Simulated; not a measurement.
# Si2DyAl2, PBE: a self-consistent calculation at fixed positions

Program: an electronic-structure code (development build), plane waves with its own PAW datasets. The cell is strained, with displaced atoms. It was generated, and needn't be a real material.

## Input

Lengths are in Å, energies in eV and positions fractional. Keys for the starting density, mixing and convergence are left out.

```yaml
crystal:
  lattice:
    - [4.019192, -0.022519, -0.044107]
    - [-2.029098, 3.635108, 0.025539]
    - [-0.069232, 0.006319, 6.583911]
  atoms:
    - { symbol: Si, position: [0.304608, 0.652762, 0.27212] }
    - { symbol: Si, position: [0.662318, 0.351169, 0.72277] }
    - { symbol: Dy, position: [0.010003, 0.9765, 0.02008] }
    - { symbol: Al, position: [0.352995, 0.667744, 0.615588] }
    - { symbol: Al, position: [0.642333, 0.315695, 0.378086] }
kpoints:
  mp_grid: { grid: [5, 5, 3], shift: [0.5, 0.5, 0.5] }
magnetization:
  spin_polarized: true
scf:
  occupations: { method: fermi_dirac }
hamiltonian:
  pseudopotentials: { kind: paw }
  xc: pbe
basis:
  ecutwfc: 420
```

## Result

- Free energy: -12953.0425 eV per cell, -2590.6085 eV per atom (its zero depends on the PAW datasets)
- Energy extrapolated to zero smearing: -12952.9588 eV per cell
- Valence electrons: 34
- k-points at the start of the run: 38
- Spin: collinear
- Total spin moment of the cell: about 4.6 μB

Electrons near each atom are the smooth valence density's integral over a sphere (radii in Å: Si 1.40, Dy 1.40, Al 1.40). The spheres may overlap, only waves up to 11 Å⁻¹ are summed, and the values aren't ionic charges. The spin moments are the program's own, from other spheres that don't overlap.

| Atom | Electrons | Spin moment, μB |
|---|---|---|
| Si 1 | 3.76 | -0.01 |
| Si 2 | 3.67 | -0.01 |
| Dy 3 | 17.84 | 4.60 |
| Al 4 | 2.45 | 0.00 |
| Al 5 | 2.46 | 0.00 |

Long-wave Fourier components of the smooth valence density, as its integral over the cell times exp(-iG·r), in electrons:

| h k l | d, Å | Re | Im |
|---|---|---|---|
| 0 0 1 | 6.583 | 13.5 | -2.32 |
| 0 1 0 | 3.624 | 11.1 | 2.08 |
| 1 -1 0 | 3.531 | 11.3 | -3.12 |
| 1 0 0 | 3.498 | 11.4 | -1.06 |
| 0 0 2 | 3.291 | 10.4 | -3.47 |
| 0 1 1 | 3.177 | 15.1 | 0.25 |
| 0 1 -1 | 3.172 | 11.9 | 3.66 |
| 1 -1 -1 | 3.137 | 12.0 | -1.39 |
| 1 0 -1 | 3.112 | 15.2 | 1.03 |
| 1 -1 1 | 3.086 | 14.1 | -3.90 |
| 1 0 1 | 3.066 | 11.7 | -2.62 |
| 0 1 2 | 2.438 | 10.9 | -1.11 |
| 0 1 -2 | 2.434 | 10.4 | 4.08 |
| 1 -1 -2 | 2.432 | 11.2 | 0.55 |

This state isn't known to be the ground state. An open f shell has many self-consistent states, and a run often ends in a higher one.
